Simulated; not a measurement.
# Ge2Zn2Na4, PBE: a self-consistent calculation at fixed positions

Program: an electronic-structure code (development build), plane waves with its own PAW datasets. The cell is strained, with displaced atoms. It was generated, and needn't be a real material.

## Input

Lengths are in Å, energies in eV and positions fractional. Keys for the starting density, mixing and convergence are left out.

```yaml
crystal:
  lattice:
    - [4.540211, 3.655791, 0.006758]
    - [4.587889, -3.714858, 0.009008]
    - [-0.009434, 0.001668, -5.404061]
  atoms:
    - { symbol: Ge, position: [0.773513, 0.223511, 0.762332] }
    - { symbol: Ge, position: [0.232156, 0.780017, 0.243089] }
    - { symbol: Zn, position: [0.489402, 0.49835, 0.003648] }
    - { symbol: Zn, position: [0.495922, 0.501285, 0.50174] }
    - { symbol: Na, position: [0.329533, 0.030737, 0.745437] }
    - { symbol: Na, position: [0.680166, 0.976054, 0.249658] }
    - { symbol: Na, position: [0.040305, 0.309681, 0.245808] }
    - { symbol: Na, position: [0.963228, 0.685721, 0.762987] }
kpoints:
  mp_grid: { grid: [3, 3, 4], shift: [0.5, 0.0, 0.5] }
magnetization:
  spin_polarized: false
scf:
  occupations: { method: fermi_dirac }
  lower_state_search: "off"
hamiltonian:
  pseudopotentials: { kind: paw }
  xc: pbe
basis:
  ecutwfc: 420
```

## Result

- Free energy: -21174.8378 eV per cell, -2646.8547 eV per atom (its zero depends on the PAW datasets)
- Energy extrapolated to zero smearing: -21174.8257 eV per cell
- Valence electrons: 88
- k-points at the start of the run: 18
- Spin: not polarised

Electrons near each atom are the smooth valence density's integral over a sphere (radii in Å: Ge 1.40, Zn 1.40, Na 1.40). The spheres may overlap, only waves up to 11 Å⁻¹ are summed, and the values aren't ionic charges.

| Atom | Electrons |
|---|---|
| Ge 1 | 12.92 |
| Ge 2 | 12.95 |
| Zn 3 | 11.32 |
| Zn 4 | 11.27 |
| Na 5 | 8.28 |
| Na 6 | 8.28 |
| Na 7 | 8.27 |
| Na 8 | 8.27 |

Long-wave Fourier components of the smooth valence density, as its integral over the cell times exp(-iG·r), in electrons:

| h k l | d, Å | Re | Im |
|---|---|---|---|
| 0 1 0 | 5.771 | -7.24 | -0.50 |
| 1 0 0 | 5.698 | -9.78 | -0.99 |
| 0 0 1 | 5.404 | 2.15 | -0.18 |
| 1 1 0 | 4.564 | 25.5 | 0.72 |
| 0 1 -1 | 3.950 | -11.2 | 0.23 |
| 0 1 1 | 3.939 | 10.7 | -0.52 |
| 1 0 -1 | 3.925 | 13.6 | 0.14 |
| 1 0 1 | 3.918 | -11.5 | 0.39 |
| 1 -1 0 | 3.685 | -8.48 | 1.07 |
| 1 1 -1 | 3.493 | 1.97 | 1.71 |
| 1 1 1 | 3.481 | -0.15 | 0.28 |
| 1 -1 1 | 3.045 | 19.0 | -0.36 |
| 1 -1 -1 | 3.044 | -21.4 | 0.63 |
| 0 2 0 | 2.885 | 1.81 | -0.37 |

This state isn't known to be the ground state.
